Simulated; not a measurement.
# Ba2TaBrO2, r2SCAN: a self-consistent calculation at fixed positions

Program: an electronic-structure code (development build), plane waves with its own PAW datasets. The cell is a known structure type with other elements put in, at an estimated volume. It was generated, and needn't be a real material.

## Input

Lengths are in Å, energies in eV and positions fractional. Keys for the starting density, mixing and convergence are left out.

```yaml
crystal:
  lattice:
    - [4.299083, 0.0, 0.0]
    - [-2.149542, 3.723121, 0.0]
    - [-2.149542, 1.24104, 9.84708]
  atoms:
    - { symbol: Ba, position: [0.7475, 0.2525, 0.2425] }
    - { symbol: Ba, position: [0.2525, 0.7475, 0.7575] }
    - { symbol: Ta, position: [0.5, 0.5, 0.5] }
    - { symbol: Br, position: [0.0, 0.0, 0.0] }
    - { symbol: O, position: [0.439, 0.561, 0.317] }
    - { symbol: O, position: [0.561, 0.439, 0.683] }
kpoints:
  mp_grid: { grid: [5, 5, 2], shift: [0.0, 0.0, 0.5] }
magnetization:
  spin_polarized: false
scf:
  occupations: { method: fermi_dirac }
  lower_state_search: "off"
hamiltonian:
  pseudopotentials: { kind: paw }
  xc: r2scan
basis:
  ecutwfc: 500
```

## Result

- Free energy: -25810.4403 eV per cell, -4301.7400 eV per atom (its zero depends on the PAW datasets)
- Energy extrapolated to zero smearing: -25810.4098 eV per cell
- Valence electrons: 52
- k-points at the start of the run: 15
- Spin: not polarised

Electrons near each atom are the smooth valence density's integral over a sphere (radii in Å: Ba 1.40, Ta 1.40, Br 1.40, O 0.95). The spheres may overlap, only waves up to 11 Å⁻¹ are summed, and the values aren't ionic charges.

| Atom | Electrons |
|---|---|
| Ba 1 | 7.41 |
| Ba 2 | 7.41 |
| Ta 3 | 11.84 |
| Br 4 | 6.14 |
| O 5 | 5.86 |
| O 6 | 5.86 |

Long-wave Fourier components of the smooth valence density, as its integral over the cell times exp(-iG·r), in electrons:

| h k l | d, Å | Re | Im |
|---|---|---|---|
| 0 0 1 | 9.847 | -9.69 | 0.00 |
| 0 0 2 | 4.923 | -4.87 | 0.00 |
| 1 0 0 | 3.694 | -13.5 | 0.00 |
| 1 -1 -1 | 3.694 | -13.5 | 0.00 |
| 0 1 0 | 3.694 | -13.5 | 0.00 |
| 1 0 -1 | 3.610 | 9.55 | 0.00 |
| 0 1 1 | 3.610 | 9.55 | 0.00 |
| 1 -1 0 | 3.610 | 9.55 | 0.00 |
| 1 0 1 | 3.325 | 19.1 | 0.00 |
| 1 -1 -2 | 3.325 | 19.1 | 0.00 |
| 0 1 -1 | 3.325 | 19.1 | 0.00 |
| 0 0 3 | 3.282 | 3.97 | 0.00 |
| 0 1 2 | 3.150 | -0.93 | 0.00 |
| 1 0 -2 | 3.150 | -0.93 | 0.00 |

This state isn't known to be the ground state.
